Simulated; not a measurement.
# ReCl3Cs, PBE with spin-orbit coupling: a self-consistent calculation at fixed positions

Program: an electronic-structure code (development build), plane waves with its own PAW datasets. The cell is a known structure type with other elements put in, at an estimated volume. It was generated, and needn't be a real material.

## Input

Lengths are in Å, energies in eV and positions fractional. Keys for the starting density, mixing and convergence are left out.

```yaml
crystal:
  lattice:
    - [5.32671538, 0.0, 0.0]
    - [0.0, 5.32671538, 0.0]
    - [0.0, 0.0, 5.32671538]
  atoms:
    - { symbol: Re, position: [0.5, 0.5, 0.5], spin: 2, spin_axis: [0.58346, 0.59635, 0.55131] }
    - { symbol: Cl, position: [0.0, 0.5, 0.5] }
    - { symbol: Cl, position: [0.5, 0.0, 0.5] }
    - { symbol: Cl, position: [0.5, 0.5, 0.0] }
    - { symbol: Cs, position: [0.0, 0.0, 0.0] }
kpoints:
  mp_grid: { grid: [4, 4, 4], shift: [0.5, 0.5, 0.5] }
magnetization:
  noncollinear: true
  spin_orbit: true
scf:
  occupations: { method: fermi_dirac }
hamiltonian:
  pseudopotentials: { kind: paw_fr }
  xc: pbe
basis:
  ecutwfc: 420
```

## Result

- Free energy: -19811.0369 eV per cell, -3962.2074 eV per atom (its zero depends on the PAW datasets)
- Energy extrapolated to zero smearing: -19811.0034 eV per cell
- Valence electrons: 45
- k-points at the start of the run: 32
- Spin: spinor wavefunctions
- Total spin moment of the cell: about (2.1, 2.1, 2.0) μB

Electrons near each atom are the smooth valence density's integral over a sphere (radii in Å: Re 1.40, Cl 1.28, Cs 1.40). The spheres may overlap, only waves up to 11 Å⁻¹ are summed, and the values aren't ionic charges. The spin moments are the program's own, under a smooth weight round each atom that overlaps its neighbours', so an atom can show some of a neighbour's spin and they needn't add up to the total.

| Atom | Electrons | Spin moment (x, y, z), μB |
|---|---|---|
| Re 1 | 13.10 | 1.32, 1.35, 1.25 |
| Cl 2 | 6.20 | 0.06, 0.06, 0.06 |
| Cl 3 | 6.20 | 0.06, 0.06, 0.06 |
| Cl 4 | 6.20 | 0.06, 0.06, 0.06 |
| Cs 5 | 6.68 | 0.00, 0.00, 0.00 |

Long-wave Fourier components of the smooth valence density, as its integral over the cell times exp(-iG·r), in electrons:

| h k l | d, Å | Re | Im |
|---|---|---|---|
| 0 0 1 | 5.327 | -11.6 | 0.00 |
| 0 1 0 | 5.327 | -11.6 | 0.00 |
| 1 0 0 | 5.327 | -11.6 | 0.00 |
| 0 1 1 | 3.767 | 9.69 | 0.00 |
| 0 1 -1 | 3.767 | 9.68 | 0.00 |
| 1 0 1 | 3.767 | 9.69 | 0.00 |
| 1 0 -1 | 3.767 | 9.68 | 0.00 |
| 1 1 0 | 3.767 | 9.69 | 0.00 |
| 1 -1 0 | 3.767 | 9.68 | 0.00 |
| 1 1 1 | 3.075 | 5.62 | 0.00 |
| 1 1 -1 | 3.075 | 5.64 | 0.00 |
| 1 -1 1 | 3.075 | 5.64 | 0.00 |
| 1 -1 -1 | 3.075 | 5.64 | 0.00 |
| 0 0 2 | 2.663 | 18.0 | 0.00 |

This state isn't known to be the ground state.
